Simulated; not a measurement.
# Tl2Ca6H4, PBE with spin-orbit coupling: a self-consistent calculation at fixed positions

Program: an electronic-structure code (development build), plane waves with its own PAW datasets. The cell is a known structure type with other elements put in, at an estimated volume. It was generated, and needn't be a real material.

## Input

Lengths are in Å, energies in eV and positions fractional. Keys for the starting density, mixing and convergence are left out.

```yaml
crystal:
  lattice:
    - [4.481972, 5.75229, 0.0]
    - [4.481972, -5.75229, 0.0]
    - [0.0, 0.0, -5.270943]
  atoms:
    - { symbol: Tl, position: [0.69275, 0.30725, 0.75] }
    - { symbol: Tl, position: [0.30725, 0.69275, 0.25] }
    - { symbol: Ca, position: [0.1099, 0.8901, 0.75] }
    - { symbol: Ca, position: [0.8901, 0.1099, 0.25] }
    - { symbol: Ca, position: [0.591, 0.8142, 0.75] }
    - { symbol: Ca, position: [0.409, 0.1858, 0.25] }
    - { symbol: Ca, position: [0.8142, 0.591, 0.25] }
    - { symbol: Ca, position: [0.1858, 0.409, 0.75] }
    - { symbol: H, position: [0.149, 0.149, 0.0] }
    - { symbol: H, position: [0.851, 0.851, 0.5] }
    - { symbol: H, position: [0.851, 0.851, 0.0] }
    - { symbol: H, position: [0.149, 0.149, 0.5] }
kpoints:
  mp_grid: { grid: [3, 3, 4], shift: [0.0, 0.0, 0.0] }
magnetization:
  noncollinear: true
  spin_orbit: true
scf:
  occupations: { method: fermi_dirac, width: 0.0187 }
hamiltonian:
  pseudopotentials: { kind: paw_fr }
  xc: pbe
basis:
  ecutwfc: 420
```

## Result

- Free energy: -33930.5514 eV per cell, -2827.5460 eV per atom (its zero depends on the PAW datasets)
- Energy extrapolated to zero smearing: -33930.5452 eV per cell
- Valence electrons: 90
- k-points at the start of the run: 12
- Spin: spinor wavefunctions, with every site's spin moment under 0.01 μB

Electrons near each atom are the smooth valence density's integral over a sphere (radii in Å: Tl 1.40, Ca 1.40, H 0.66). The spheres may overlap, only waves up to 11 Å⁻¹ are summed, and the values aren't ionic charges.

| Atom | Electrons |
|---|---|
| Tl 1 | 11.37 |
| Tl 2 | 11.37 |
| Ca 3 | 8.45 |
| Ca 4 | 8.45 |
| Ca 5 | 8.41 |
| Ca 6 | 8.41 |
| Ca 7 | 8.41 |
| Ca 8 | 8.41 |
| H 9 | 0.68 |
| H 10 | 0.68 |
| H 11 | 0.68 |
| H 12 | 0.68 |

Long-wave Fourier components of the smooth valence density, as its integral over the cell times exp(-iG·r), in electrons:

| h k l | d, Å | Re | Im |
|---|---|---|---|
| 0 1 0 | 7.071 | -0.21 | 0.00 |
| 1 0 0 | 7.071 | -0.21 | 0.00 |
| 1 -1 0 | 5.752 | -3.96 | 0.00 |
| 1 1 0 | 4.482 | 8.80 | 0.00 |
| 0 1 1 | 4.226 | 3.10 | 0.00 |
| 0 1 -1 | 4.226 | -3.10 | 0.00 |
| 1 0 1 | 4.226 | -3.10 | 0.00 |
| 1 0 -1 | 4.226 | 3.10 | 0.00 |
| 1 -1 1 | 3.886 | -1.69 | 0.00 |
| 1 -1 -1 | 3.886 | 1.69 | 0.00 |
| 0 2 0 | 3.535 | -14.4 | 0.00 |
| 2 0 0 | 3.535 | -14.4 | 0.00 |
| 1 -2 0 | 3.526 | 14.1 | 0.00 |
| 2 -1 0 | 3.526 | 14.1 | 0.00 |

This state isn't known to be the ground state.
